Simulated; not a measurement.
# O6WZr2Ni, PBEsol: a self-consistent calculation at fixed positions

Program: an electronic-structure code (development build), plane waves with its own PAW datasets. The cell is a known structure type with other elements put in, at an estimated volume. It was generated, and needn't be a real material.

## Input

Lengths are in Å, energies in eV and positions fractional. Keys for the starting density, mixing and convergence are left out.

```yaml
crystal:
  lattice:
    - [0.0, 3.580365, 3.580365]
    - [3.580365, 0.0, 3.580365]
    - [3.580365, 3.580365, 0.0]
  atoms:
    - { symbol: O, position: [0.75, 0.25, 0.25] }
    - { symbol: O, position: [0.25, 0.75, 0.25] }
    - { symbol: O, position: [0.25, 0.75, 0.75] }
    - { symbol: O, position: [0.75, 0.25, 0.75] }
    - { symbol: O, position: [0.25, 0.25, 0.75] }
    - { symbol: O, position: [0.75, 0.75, 0.25] }
    - { symbol: W, position: [0.0, 0.0, 0.0] }
    - { symbol: Zr, position: [0.25, 0.25, 0.25] }
    - { symbol: Zr, position: [0.75, 0.75, 0.75] }
    - { symbol: Ni, position: [0.5, 0.5, 0.5] }
kpoints:
  mp_grid: { grid: [4, 4, 4], shift: [0.0, 0.0, 0.0] }
magnetization:
  spin_polarized: false
scf:
  occupations: { method: fermi_dirac, width: 0.0445 }
  lower_state_search: "off"
hamiltonian:
  pseudopotentials: { kind: paw }
  xc: pbesol
basis:
  ecutwfc: 420
```

## Result

- Free energy: -27679.3513 eV per cell, -2767.9351 eV per atom (its zero depends on the PAW datasets)
- Energy extrapolated to zero smearing: -27679.3118 eV per cell
- Valence electrons: 92
- k-points at the start of the run: 8
- Spin: not polarised

Electrons near each atom are the smooth valence density's integral over a sphere (radii in Å: O 0.95, W 1.40, Zr 1.40, Ni 1.38). The spheres may overlap, only waves up to 11 Å⁻¹ are summed, and the values aren't ionic charges.

| Atom | Electrons |
|---|---|
| O 1 | 5.95 |
| O 2 | 5.95 |
| O 3 | 5.95 |
| O 4 | 5.95 |
| O 5 | 5.95 |
| O 6 | 5.95 |
| W 7 | 15.66 |
| Zr 8 | 10.04 |
| Zr 9 | 10.04 |
| Ni 10 | 20.53 |

Long-wave Fourier components of the smooth valence density, as its integral over the cell times exp(-iG·r), in electrons:

| h k l | d, Å | Re | Im |
|---|---|---|---|
| 0 0 1 | 4.134 | -5.63 | 0.00 |
| 0 1 0 | 4.134 | -5.63 | 0.00 |
| 1 0 0 | 4.134 | -5.63 | 0.00 |
| 1 1 1 | 4.134 | -5.63 | 0.00 |
| 0 1 1 | 3.580 | 18.9 | 0.00 |
| 1 0 1 | 3.580 | 18.9 | 0.00 |
| 1 1 0 | 3.580 | 18.9 | 0.00 |
| 0 1 -1 | 2.532 | 20.0 | 0.00 |
| 1 0 -1 | 2.532 | 20.0 | 0.00 |
| 1 1 2 | 2.532 | 20.0 | 0.00 |
| 1 2 1 | 2.532 | 20.0 | 0.00 |
| 1 -1 0 | 2.532 | 20.0 | 0.00 |
| 2 1 1 | 2.532 | 20.0 | 0.00 |
| 0 1 2 | 2.159 | -6.58 | 0.00 |

This state isn't known to be the ground state.
